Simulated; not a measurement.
# In10Yb2Rh2, a composed functional: a self-consistent calculation at fixed positions

Program: an electronic-structure code (development build), plane waves with its own PAW datasets. The cell is a slab in vacuum. It was generated, and needn't be a real material.

## Input

Lengths are in Å, energies in eV and positions fractional. Keys for the starting density, mixing and convergence are left out.

```yaml
crystal:
  lattice:
    - [4.688922, 0.0, 0.0]
    - [-0.029113, -4.644214, 0.0]
    - [0.0, 0.0, 29.86185117]
  atoms:
    - { symbol: In, position: [0.485866, 0.506756, 0.46143866] }
    - { symbol: In, position: [0.525548, 0.481806, 0.71230992] }
    - { symbol: Yb, position: [0.006199, 0.00377, 0.4605267] }
    - { symbol: Yb, position: [0.000997, 0.995412, 0.71535589] }
    - { symbol: Rh, position: [0.011582, 0.981921, 0.33539812] }
    - { symbol: Rh, position: [0.019075, 0.98594, 0.58529961] }
    - { symbol: In, position: [0.004916, 0.504368, 0.28464411] }
    - { symbol: In, position: [0.028798, 0.499605, 0.53565992] }
    - { symbol: In, position: [0.492869, 0.009078, 0.28473872] }
    - { symbol: In, position: [0.510594, 0.989243, 0.53527972] }
    - { symbol: In, position: [0.01051, 0.498862, 0.38694845] }
    - { symbol: In, position: [0.001146, 0.483056, 0.63512327] }
    - { symbol: In, position: [0.497412, 0.002483, 0.38454636] }
    - { symbol: In, position: [0.502513, 0.006275, 0.63826299] }
kpoints:
  mp_grid: { grid: [4, 4, 1], shift: [0.5, 0.5, 0.0] }
magnetization:
  spin_polarized: false
scf:
  occupations: { method: fermi_dirac, width: 0.1214 }
  lower_state_search: standard
hamiltonian:
  pseudopotentials: { kind: paw }
  xc: { exchange: r2scan, correlation: pbe }
efield:
  axis: 3
  dipole_correction: true
basis:
  ecutwfc: 500
```

## Result

- Free energy: -96555.5783 eV per cell, -6896.8270 eV per atom (its zero depends on the PAW datasets)
- Energy extrapolated to zero smearing: -96555.3535 eV per cell
- Valence electrons: 212
- k-points at the start of the run: 8
- Spin: not polarised

Electrons near each atom are the smooth valence density's integral over a sphere (radii in Å: In 1.40, Yb 1.40, Rh 1.40). The spheres may overlap, only waves up to 11 Å⁻¹ are summed, and the values aren't ionic charges.

| Atom | Electrons |
|---|---|
| In 1 | 11.46 |
| In 2 | 11.43 |
| Yb 3 | 22.05 |
| Yb 4 | 21.95 |
| Rh 5 | 16.33 |
| Rh 6 | 16.33 |
| In 7 | 11.35 |
| In 8 | 11.49 |
| In 9 | 11.36 |
| In 10 | 11.47 |
| In 11 | 11.48 |
| In 12 | 11.46 |
| In 13 | 11.48 |
| In 14 | 11.45 |

Long-wave Fourier components of the smooth valence density, as its integral over the cell times exp(-iG·r), in electrons:

| h k l | d, Å | Re | Im |
|---|---|---|---|
| 0 0 1 | 29.862 | -134 | 4.06 |
| 0 0 2 | 14.931 | -1.07 | 1.20 |
| 0 0 3 | 9.954 | 42.6 | -8.28 |
| 0 0 4 | 7.465 | 7.58 | 5.29 |
| 0 0 5 | 5.972 | -33.7 | 2.69 |
| 0 0 6 | 4.977 | -3.77 | 0.12 |
| 1 0 0 | 4.689 | 47.5 | -5.51 |
| 0 1 0 | 4.644 | 47.5 | 0.83 |
| 1 0 1 | 4.632 | -33.8 | 7.26 |
| 1 0 -1 | 4.632 | -27.8 | 2.89 |
| 0 1 1 | 4.589 | -28.6 | 1.12 |
| 0 1 -1 | 4.589 | -32.1 | -3.37 |
| 1 0 2 | 4.473 | 1.79 | -2.71 |
| 1 0 -2 | 4.473 | -1.40 | -4.41 |

This state isn't known to be the ground state.
